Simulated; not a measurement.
# Pt3In3Gd3, r2SCAN: a self-consistent calculation at fixed positions

Program: an electronic-structure code (development build), plane waves with its own PAW datasets. The cell is a slab in vacuum. It was generated, and needn't be a real material.

## Input

Lengths are in Å, energies in eV and positions fractional. Keys for the starting density, mixing and convergence are left out.

```yaml
crystal:
  lattice:
    - [7.542217, 0.0, 0.0]
    - [3.742116, 6.64926, 0.0]
    - [0.0, 0.0, 15.709822]
  atoms:
    - { symbol: Pt, position: [0.016662, 0.982038, 0.066122] }
    - { symbol: In, position: [0.243699, 0.75477, 0.190002] }
    - { symbol: In, position: [0.762989, 0.998361, 0.184922] }
    - { symbol: In, position: [0.998701, 0.242472, 0.191259] }
    - { symbol: Gd, position: [0.59726, 0.420174, 0.064995] }
    - { symbol: Gd, position: [0.418431, 0.005114, 0.061783] }
    - { symbol: Gd, position: [0.998251, 0.585447, 0.057744] }
    - { symbol: Pt, position: [0.347037, 0.324654, 0.190803] }
    - { symbol: Pt, position: [0.67819, 0.660412, 0.187797] }
kpoints:
  mp_grid: { grid: [3, 3, 1], shift: [0.5, 0.0, 0.0] }
magnetization:
  spin_polarized: false
scf:
  occupations: { method: fermi_dirac }
  lower_state_search: standard
hamiltonian:
  pseudopotentials: { kind: paw }
  xc: r2scan
basis:
  ecutwfc: 500
```

## Result

- Free energy: -82461.7895 eV per cell, -9162.4211 eV per atom (its zero depends on the PAW datasets)
- Energy extrapolated to zero smearing: -82461.5709 eV per cell
- Valence electrons: 147
- k-points at the start of the run: 5
- Spin: not polarised

Electrons near each atom are the smooth valence density's integral over a sphere (radii in Å: Pt 1.40, In 1.40, Gd 1.40). The spheres may overlap, only waves up to 11 Å⁻¹ are summed, and the values aren't ionic charges.

| Atom | Electrons |
|---|---|
| Pt 1 | 17.03 |
| In 2 | 11.45 |
| In 3 | 11.47 |
| In 4 | 11.42 |
| Gd 5 | 15.82 |
| Gd 6 | 15.80 |
| Gd 7 | 15.80 |
| Pt 8 | 16.85 |
| Pt 9 | 16.89 |

Long-wave Fourier components of the smooth valence density, as its integral over the cell times exp(-iG·r), in electrons:

| h k l | d, Å | Re | Im |
|---|---|---|---|
| 0 0 1 | 15.710 | 92.2 | -95.2 |
| 0 0 2 | 7.855 | -3.51 | -94.4 |
| 0 1 0 | 6.649 | 0.91 | 1.18 |
| 1 0 0 | 6.573 | 1.79 | 1.14 |
| 1 1 0 | 6.548 | 1.02 | -0.34 |
| 0 1 1 | 6.123 | 2.71 | 3.37 |
| 0 1 -1 | 6.123 | 3.35 | 0.37 |
| 1 0 1 | 6.064 | 4.72 | 2.43 |
| 1 0 -1 | 6.064 | 2.61 | -0.82 |
| 1 1 1 | 6.044 | 2.37 | 0.23 |
| 1 1 -1 | 6.044 | 2.48 | -1.04 |
| 0 0 3 | 5.237 | -34.7 | -29.5 |
| 0 1 2 | 5.075 | 6.45 | 0.98 |
| 0 1 -2 | 5.075 | 4.75 | 4.01 |

This state isn't known to be the ground state.
